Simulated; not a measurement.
# Rb2F8Au2, a composed functional: a self-consistent calculation at fixed positions

Program: an electronic-structure code (development build), plane waves with its own PAW datasets. The cell matches entry 1510144 of the Crystallography Open Database, at 0.976 times its volume per atom.

## Input

Lengths are in Å, energies in eV and positions fractional. Keys for the starting density, mixing and convergence are left out.

```yaml
crystal:
  lattice:
    - [0.0, 6.130682, 0.0]
    - [6.130682, 0.0, 0.0]
    - [3.065341, 3.065341, -5.877717]
  atoms:
    - { symbol: Rb, position: [0.25, 0.25, 0.5] }
    - { symbol: Rb, position: [0.75, 0.75, 0.5] }
    - { symbol: F, position: [0.781, 0.281, 0.762] }
    - { symbol: F, position: [0.281, 0.457, 0.762] }
    - { symbol: F, position: [0.457, 0.957, 0.762] }
    - { symbol: F, position: [0.957, 0.781, 0.762] }
    - { symbol: F, position: [0.719, 0.543, 0.238] }
    - { symbol: F, position: [0.219, 0.719, 0.238] }
    - { symbol: F, position: [0.043, 0.219, 0.238] }
    - { symbol: F, position: [0.543, 0.043, 0.238] }
    - { symbol: Au, position: [0.5, 0.0, 0.0] }
    - { symbol: Au, position: [0.0, 0.5, 0.0] }
kpoints:
  mp_grid: { grid: [4, 4, 3], shift: [0.5, 0.5, 0.0] }
magnetization:
  spin_polarized: false
scf:
  occupations: { method: fermi_dirac }
  lower_state_search: "off"
hamiltonian:
  pseudopotentials: { kind: paw }
  xc: { exchange: { rpw86: 0.81, b88: 0.19 }, correlation: vwn5 }
basis:
  ecutwfc: 420
```

## Result

- Free energy: -39904.5581 eV per cell, -3325.3798 eV per atom (its zero depends on the PAW datasets)
- Energy extrapolated to zero smearing: -39904.5580 eV per cell
- Valence electrons: 112
- k-points at the start of the run: 16
- Spin: not polarised

Electrons near each atom are the smooth valence density's integral over a sphere (radii in Å: Rb 1.40, F 0.96, Au 1.40). The spheres may overlap, only waves up to 11 Å⁻¹ are summed, and the values aren't ionic charges.

| Atom | Electrons |
|---|---|
| Rb 1 | 7.49 |
| Rb 2 | 7.49 |
| F 3 | 6.68 |
| F 4 | 6.68 |
| F 5 | 6.68 |
| F 6 | 6.68 |
| F 7 | 6.68 |
| F 8 | 6.68 |
| F 9 | 6.68 |
| F 10 | 6.68 |
| Au 11 | 17.93 |
| Au 12 | 17.93 |

Long-wave Fourier components of the smooth valence density, as its integral over the cell times exp(-iG·r), in electrons:

| h k l | d, Å | Re | Im |
|---|---|---|---|
| 0 0 1 | 5.878 | 22.4 | 0.00 |
| 1 1 1 | 4.335 | -30.9 | 0.00 |
| 1 -1 0 | 4.335 | -30.9 | 0.00 |
| 1 1 0 | 3.489 | -36.7 | 0.00 |
| 1 1 2 | 3.489 | -36.7 | 0.00 |
| 1 -1 1 | 3.489 | -36.7 | 0.00 |
| 1 -1 -1 | 3.489 | -36.7 | 0.00 |
| 0 2 1 | 3.065 | 12.1 | 0.00 |
| 2 0 1 | 3.065 | 12.1 | 0.00 |
| 0 0 2 | 2.939 | -12.0 | 0.00 |
| 0 2 0 | 2.718 | 12.1 | 0.00 |
| 0 2 2 | 2.718 | 12.1 | 0.00 |
| 2 0 0 | 2.718 | 12.1 | 0.00 |
| 2 0 2 | 2.718 | 12.1 | 0.00 |

This state isn't known to be the ground state.
